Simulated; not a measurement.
# Cl8Ag2Au2, PBE with spin-orbit coupling: a self-consistent calculation at fixed positions

Program: an electronic-structure code (development build), plane waves with its own PAW datasets. The cell matches entry 7209314 of the Crystallography Open Database, at 0.970 times its volume per atom.

## Input

Lengths are in Å, energies in eV and positions fractional. Keys for the starting density, mixing and convergence are left out.

```yaml
crystal:
  lattice:
    - [0.0, 4.060152, 0.0]
    - [3.043361, -2.030076, 5.451187]
    - [10.04793, 2.030076, -5.451187]
  atoms:
    - { symbol: Cl, position: [0.3042, 0.1299, 0.1467] }
    - { symbol: Cl, position: [0.821, 0.3701, 0.3533] }
    - { symbol: Cl, position: [0.6958, 0.8701, 0.8533] }
    - { symbol: Cl, position: [0.179, 0.6299, 0.6467] }
    - { symbol: Cl, position: [0.2339, 0.3246, 0.9112] }
    - { symbol: Cl, position: [0.3205, 0.1754, 0.5888] }
    - { symbol: Cl, position: [0.7661, 0.6754, 0.0888] }
    - { symbol: Cl, position: [0.6795, 0.8246, 0.4112] }
    - { symbol: Ag, position: [0.7415, 0.25, 0.75] }
    - { symbol: Ag, position: [0.2585, 0.75, 0.25] }
    - { symbol: Au, position: [0.0, 0.0, 0.0] }
    - { symbol: Au, position: [0.5, 0.5, 0.5] }
kpoints:
  mp_grid: { grid: [5, 3, 2], shift: [0.0, 0.5, 0.5] }
magnetization:
  noncollinear: true
  spin_orbit: true
scf:
  occupations: { method: fermi_dirac, width: 0.0443 }
hamiltonian:
  pseudopotentials: { kind: paw_fr }
  xc: pbe
basis:
  ecutwfc: 420
```

## Result

- Free energy: -50199.7055 eV per cell, -4183.3088 eV per atom (its zero depends on the PAW datasets)
- Energy extrapolated to zero smearing: -50199.7055 eV per cell
- Valence electrons: 132
- k-points at the start of the run: 15
- Spin: spinor wavefunctions, with every site's spin moment under 0.01 μB

Electrons near each atom are the smooth valence density's integral over a sphere (radii in Å: Cl 1.28, Ag 1.40, Au 1.40). The spheres may overlap, only waves up to 11 Å⁻¹ are summed, and the values aren't ionic charges.

| Atom | Electrons |
|---|---|
| Cl 1 | 6.25 |
| Cl 2 | 6.25 |
| Cl 3 | 6.25 |
| Cl 4 | 6.25 |
| Cl 5 | 6.26 |
| Cl 6 | 6.26 |
| Cl 7 | 6.26 |
| Cl 8 | 6.26 |
| Ag 9 | 17.86 |
| Ag 10 | 17.86 |
| Au 11 | 18.13 |
| Au 12 | 18.13 |

Long-wave Fourier components of the smooth valence density, as its integral over the cell times exp(-iG·r), in electrons:

| h k l | d, Å | Re | Im |
|---|---|---|---|
| 0 0 2 | 5.715 | 3.04 | 0.00 |
| 0 1 1 | 5.507 | 63.5 | 0.00 |
| 0 1 -1 | 5.451 | 2.10 | 0.00 |
| 1 -1 0 | 3.810 | 6.96 | 0.00 |
| 1 0 1 | 3.810 | 6.96 | 0.00 |
| 1 -1 1 | 3.805 | 3.59 | 0.00 |
| 1 0 0 | 3.805 | -3.59 | 0.00 |
| 1 0 2 | 3.449 | -13.9 | 0.00 |
| 1 -1 -1 | 3.449 | 13.9 | 0.00 |
| 1 0 -1 | 3.439 | 45.1 | 0.00 |
| 1 -1 2 | 3.439 | 45.1 | 0.00 |
| 0 1 3 | 3.270 | -1.92 | 0.00 |
| 0 1 -3 | 3.235 | 32.6 | 0.00 |
| 0 2 0 | 3.121 | -11.7 | 0.00 |

This state isn't known to be the ground state.
